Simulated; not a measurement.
# HgSb2H6, PBE: a self-consistent calculation at fixed positions

Program: an electronic-structure code (development build), plane waves with its own PAW datasets. The cell is a known structure type with other elements put in, then strained and with its atoms displaced. It was generated, and needn't be a real material.

## Input

Lengths are in Å, energies in eV and positions fractional. Keys for the starting density, mixing and convergence are left out.

```yaml
crystal:
  lattice:
    - [5.072319, -0.127215, 0.041345]
    - [-2.646332, 4.466636, 0.026746]
    - [0.042497, 0.056279, 5.237155]
  atoms:
    - { symbol: Hg, position: [0.99569, 0.984977, 0.992828] }
    - { symbol: Sb, position: [0.327993, 0.65866, 0.502482] }
    - { symbol: Sb, position: [0.67545, 0.350789, 0.489429] }
    - { symbol: H, position: [0.376646, 0.004058, 0.299572] }
    - { symbol: H, position: [0.008016, 0.381596, 0.291806] }
    - { symbol: H, position: [0.631003, 0.637775, 0.294493] }
    - { symbol: H, position: [0.994027, 0.612139, 0.705149] }
    - { symbol: H, position: [0.641924, 0.011171, 0.699495] }
    - { symbol: H, position: [0.397558, 0.391527, 0.700265] }
kpoints:
  mp_grid: { grid: [4, 4, 4], shift: [0.0, 0.5, 0.5] }
magnetization:
  spin_polarized: false
scf:
  occupations: { method: fermi_dirac }
  lower_state_search: "off"
hamiltonian:
  pseudopotentials: { kind: paw }
  xc: pbe
basis:
  ecutwfc: 420
```

## Result

- Free energy: -26870.1457 eV per cell, -2985.5717 eV per atom (its zero depends on the PAW datasets)
- Energy extrapolated to zero smearing: -26870.1107 eV per cell
- Valence electrons: 56
- k-points at the start of the run: 32
- Spin: not polarised

Electrons near each atom are the smooth valence density's integral over a sphere (radii in Å: Hg 1.40, Sb 1.40, H 0.66). The spheres may overlap, only waves up to 11 Å⁻¹ are summed, and the values aren't ionic charges.

| Atom | Electrons |
|---|---|
| Hg 1 | 18.53 |
| Sb 2 | 13.41 |
| Sb 3 | 13.43 |
| H 4 | 0.64 |
| H 5 | 0.66 |
| H 6 | 0.66 |
| H 7 | 0.67 |
| H 8 | 0.63 |
| H 9 | 0.67 |

Long-wave Fourier components of the smooth valence density, as its integral over the cell times exp(-iG·r), in electrons:

| h k l | d, Å | Re | Im |
|---|---|---|---|
| 0 0 1 | 5.236 | -8.94 | 0.13 |
| 1 -1 0 | 4.489 | 4.57 | -1.23 |
| 0 1 0 | 4.398 | 2.21 | 1.88 |
| 1 0 0 | 4.298 | 4.67 | 0.69 |
| 1 -1 1 | 3.415 | 22.4 | 0.04 |
| 0 1 1 | 3.405 | 24.3 | 1.77 |
| 1 -1 -1 | 3.402 | 23.7 | -1.60 |
| 1 0 1 | 3.364 | 23.3 | 1.06 |
| 0 1 -1 | 3.332 | 25.2 | 0.14 |
| 1 0 -1 | 3.282 | 21.9 | -0.55 |
| 0 0 2 | 2.618 | 23.6 | 1.74 |
| 1 -2 0 | 2.595 | 24.7 | -1.12 |
| 2 -1 0 | 2.534 | 24.2 | -0.19 |
| 1 1 0 | 2.484 | 23.6 | 0.72 |

This state isn't known to be the ground state.
